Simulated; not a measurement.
# Li4O8W2, r2SCAN: a self-consistent calculation at fixed positions

Program: an electronic-structure code (development build), plane waves with its own PAW datasets. The cell matches entry 1523083 of the Crystallography Open Database, at 1.047 times its volume per atom.

## Input

Lengths are in Å, energies in eV and positions fractional. Keys for the starting density, mixing and convergence are left out.

```yaml
crystal:
  lattice:
    - [4.953221, 3.019378, 0.0]
    - [4.953221, -3.019378, 0.0]
    - [0.049821, 0.0, -5.070422]
  atoms:
    - { symbol: Li, position: [0.188, 0.464, 0.805] }
    - { symbol: Li, position: [0.536, 0.812, 0.695] }
    - { symbol: Li, position: [0.812, 0.536, 0.195] }
    - { symbol: Li, position: [0.464, 0.188, 0.305] }
    - { symbol: O, position: [0.484, 0.236, 0.621] }
    - { symbol: O, position: [0.764, 0.516, 0.879] }
    - { symbol: O, position: [0.516, 0.764, 0.379] }
    - { symbol: O, position: [0.236, 0.484, 0.121] }
    - { symbol: O, position: [0.031, 0.191, 0.437] }
    - { symbol: O, position: [0.809, 0.969, 0.063] }
    - { symbol: O, position: [0.969, 0.809, 0.563] }
    - { symbol: O, position: [0.191, 0.031, 0.937] }
    - { symbol: W, position: [0.8298, 0.1702, 0.75] }
    - { symbol: W, position: [0.1702, 0.8298, 0.25] }
kpoints:
  mp_grid: { grid: [4, 4, 4], shift: [0.0, 0.0, 0.0] }
magnetization:
  spin_polarized: false
scf:
  occupations: { method: cold, width: 0.0286 }
  lower_state_search: "off"
hamiltonian:
  pseudopotentials: { kind: paw }
  xc: r2scan
basis:
  ecutwfc: 500
```

## Result

- Free energy: -26172.7675 eV per cell, -1869.4834 eV per atom (its zero depends on the PAW datasets)
- Energy extrapolated to zero smearing: -26172.7675 eV per cell
- Valence electrons: 88
- k-points at the start of the run: 24
- Spin: not polarised

Electrons near each atom are the smooth valence density's integral over a sphere (radii in Å: Li 1.40, O 0.95, W 1.40). The spheres may overlap, only waves up to 11 Å⁻¹ are summed, and the values aren't ionic charges.

| Atom | Electrons |
|---|---|
| Li 1 | 4.17 |
| Li 2 | 4.17 |
| Li 3 | 4.17 |
| Li 4 | 4.17 |
| O 5 | 5.72 |
| O 6 | 5.72 |
| O 7 | 5.72 |
| O 8 | 5.72 |
| O 9 | 5.72 |
| O 10 | 5.72 |
| O 11 | 5.72 |
| O 12 | 5.72 |
| W 13 | 12.64 |
| W 14 | 12.64 |

Long-wave Fourier components of the smooth valence density, as the integral over the cell of the density times exp(-iG·r), in electrons:

| h k l | d, Å | Re | Im |
|---|---|---|---|
| 0 1 0 | 5.156 | 12.1 | 0.00 |
| 1 0 0 | 5.156 | 12.1 | 0.00 |
| 1 1 0 | 4.953 | 15.0 | 0.00 |
| 0 1 1 | 3.625 | 11.3 | 0.00 |
| 1 0 1 | 3.625 | -11.3 | 0.00 |
| 0 1 -1 | 3.606 | -19.5 | 0.00 |
| 1 0 -1 | 3.606 | 19.5 | 0.00 |
| 1 -1 0 | 3.019 | 1.09 | 0.00 |
| 1 2 0 | 2.897 | 14.7 | 0.00 |
| 2 1 0 | 2.897 | 14.7 | 0.00 |
| 1 -1 1 | 2.594 | 0.07 | 0.00 |
| 1 -1 -1 | 2.594 | -0.07 | 0.00 |
| 0 2 0 | 2.578 | -4.14 | 0.00 |
| 2 0 0 | 2.578 | -4.14 | 0.00 |

This state isn't known to be the ground state.
